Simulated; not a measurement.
# RhMoCl6Cs2, PBE with spin-orbit coupling: a self-consistent calculation at fixed positions

Program: an electronic-structure code (development build), plane waves with its own PAW datasets. The cell is a known structure type with other elements put in, then strained and with its atoms displaced. It was generated, and needn't be a real material.

## Input

Lengths are in Å, energies in eV and positions fractional. Keys for the starting density, mixing and convergence are left out.

```yaml
crystal:
  lattice:
    - [0.029957, 7.365896, 0.030887]
    - [7.420831, 0.029957, 0.077796]
    - [3.668481, 3.675331, -5.555131]
  atoms:
    - { symbol: Rh, position: [0.982543, 0.989224, 0.991317] }
    - { symbol: Mo, position: [0.552182, 0.526162, 0.973197] }
    - { symbol: Cl, position: [0.285458, 0.242692, 0.444791] }
    - { symbol: Cl, position: [0.741613, 0.705286, 0.564173] }
    - { symbol: Cs, position: [0.736237, 0.216652, 0.473992] }
    - { symbol: Cs, position: [0.233759, 0.71578, 0.535562] }
    - { symbol: Cl, position: [0.216406, 0.222917, 0.99804] }
    - { symbol: Cl, position: [0.185494, 0.741591, 0.030297] }
    - { symbol: Cl, position: [0.787768, 0.771511, 0.982517] }
    - { symbol: Cl, position: [0.764097, 0.223038, 0.035141] }
kpoints:
  mp_grid: { grid: [3, 3, 3], shift: [0.0, 0.0, 0.5] }
magnetization:
  noncollinear: true
  spin_orbit: true
scf:
  occupations: { method: fermi_dirac }
hamiltonian:
  pseudopotentials: { kind: paw_fr }
  xc: pbe
basis:
  ecutwfc: 420
```

## Result

- Free energy: -29197.0089 eV per cell, -2919.7009 eV per atom (its zero depends on the PAW datasets)
- Energy extrapolated to zero smearing: -29196.8029 eV per cell
- Valence electrons: 91
- k-points at the start of the run: 14
- Spin: spinor wavefunctions, with every site's spin moment under 0.01 μB

Electrons near each atom are the smooth valence density's integral over a sphere (radii in Å: Rh 1.40, Mo 1.40, Cl 1.28, Cs 1.40). The spheres may overlap, only waves up to 11 Å⁻¹ are summed, and the values aren't ionic charges.

| Atom | Electrons |
|---|---|
| Rh 1 | 16.18 |
| Mo 2 | 12.22 |
| Cl 3 | 6.17 |
| Cl 4 | 6.26 |
| Cs 5 | 6.69 |
| Cs 6 | 6.68 |
| Cl 7 | 6.18 |
| Cl 8 | 6.21 |
| Cl 9 | 6.33 |
| Cl 10 | 6.24 |

Long-wave Fourier components of the smooth valence density, as its integral over the cell times exp(-iG·r), in electrons:

| h k l | d, Å | Re | Im |
|---|---|---|---|
| 0 1 0 | 6.248 | 4.48 | 2.66 |
| 1 0 0 | 6.180 | 7.84 | 5.83 |
| 1 0 1 | 6.134 | 8.04 | 4.70 |
| 0 1 1 | 6.130 | -0.63 | 0.98 |
| 0 0 1 | 5.608 | 25.7 | 1.69 |
| 1 1 1 | 5.248 | 24.7 | -2.92 |
| 1 -1 0 | 5.207 | 24.7 | -3.44 |
| 1 1 0 | 3.872 | 20.3 | 2.15 |
| 1 -1 1 | 3.832 | 22.6 | 4.01 |
| 1 -1 -1 | 3.799 | 22.1 | -5.17 |
| 1 1 2 | 3.794 | 21.1 | 1.49 |
| 0 2 1 | 3.710 | 19.8 | 5.71 |
| 2 0 1 | 3.683 | 20.8 | -2.61 |
| 0 1 -1 | 3.367 | 11.0 | 4.24 |

A later search on this cell and these settings reached a state 100 meV per atom lower, so the state above isn't the ground state.
